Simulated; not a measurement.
# Te2LuRb, BLYP: a self-consistent calculation at fixed positions

Program: an electronic-structure code (development build), plane waves with its own PAW datasets. The cell is a known structure type with other elements put in, then strained and with its atoms displaced. It was generated, and needn't be a real material.

## Input

Lengths are in Å, energies in eV and positions fractional. Keys for the starting density, mixing and convergence are left out.

```yaml
crystal:
  lattice:
    - [4.378194, 0.060605, -0.033053]
    - [-2.136611, 3.745897, 0.023802]
    - [-0.097995, -2.501449, 8.256374]
  atoms:
    - { symbol: Te, position: [0.228808, 0.489986, 0.700126] }
    - { symbol: Te, position: [0.785323, 0.554866, 0.319715] }
    - { symbol: Lu, position: [0.517051, 0.995517, 0.500394] }
    - { symbol: Rb, position: [0.01382, 0.976365, 0.002679] }
kpoints:
  mp_grid: { grid: [5, 5, 2], shift: [0.0, 0.0, 0.5] }
magnetization:
  spin_polarized: false
scf:
  occupations: { method: methfessel_paxton, width: 0.0258 }
  lower_state_search: "off"
hamiltonian:
  pseudopotentials: { kind: paw }
  xc: blyp
basis:
  ecutwfc: 420
```

## Result

- Free energy: -32035.1093 eV per cell, -8008.7773 eV per atom (its zero depends on the PAW datasets)
- Energy extrapolated to zero smearing: -32035.1093 eV per cell
- Valence electrons: 66
- k-points at the start of the run: 25
- Spin: not polarised

Electrons near each atom are the smooth valence density's integral over a sphere (radii in Å: Te 1.40, Lu 1.40, Rb 1.40). The spheres may overlap, only waves up to 11 Å⁻¹ are summed, and the values aren't ionic charges.

| Atom | Electrons |
|---|---|
| Te 1 | 14.32 |
| Te 2 | 14.34 |
| Lu 3 | 22.87 |
| Rb 4 | 7.48 |

Long-wave Fourier components of the smooth valence density, as its integral over the cell times exp(-iG·r), in electrons:

| h k l | d, Å | Re | Im |
|---|---|---|---|
| 0 0 1 | 8.261 | -26.4 | 0.63 |
| 0 0 2 | 4.130 | 8.26 | 1.87 |
| 1 0 0 | 3.781 | -9.81 | 1.42 |
| 0 1 -1 | 3.730 | -10.1 | -0.02 |
| 1 -1 0 | 3.708 | -13.2 | 1.41 |
| 1 0 -1 | 3.673 | 2.31 | -2.74 |
| 0 1 0 | 3.615 | 2.64 | 4.32 |
| 1 -1 1 | 3.567 | 3.07 | -4.56 |
| 1 0 1 | 3.243 | 39.5 | -4.28 |
| 1 -1 -1 | 3.224 | 40.5 | -0.41 |
| 0 1 -2 | 3.218 | 39.5 | 1.14 |
| 1 0 -2 | 3.049 | -2.60 | 2.39 |
| 0 1 1 | 3.009 | -2.87 | -2.00 |
| 1 -1 2 | 2.965 | -0.53 | 0.96 |

This state isn't known to be the ground state.
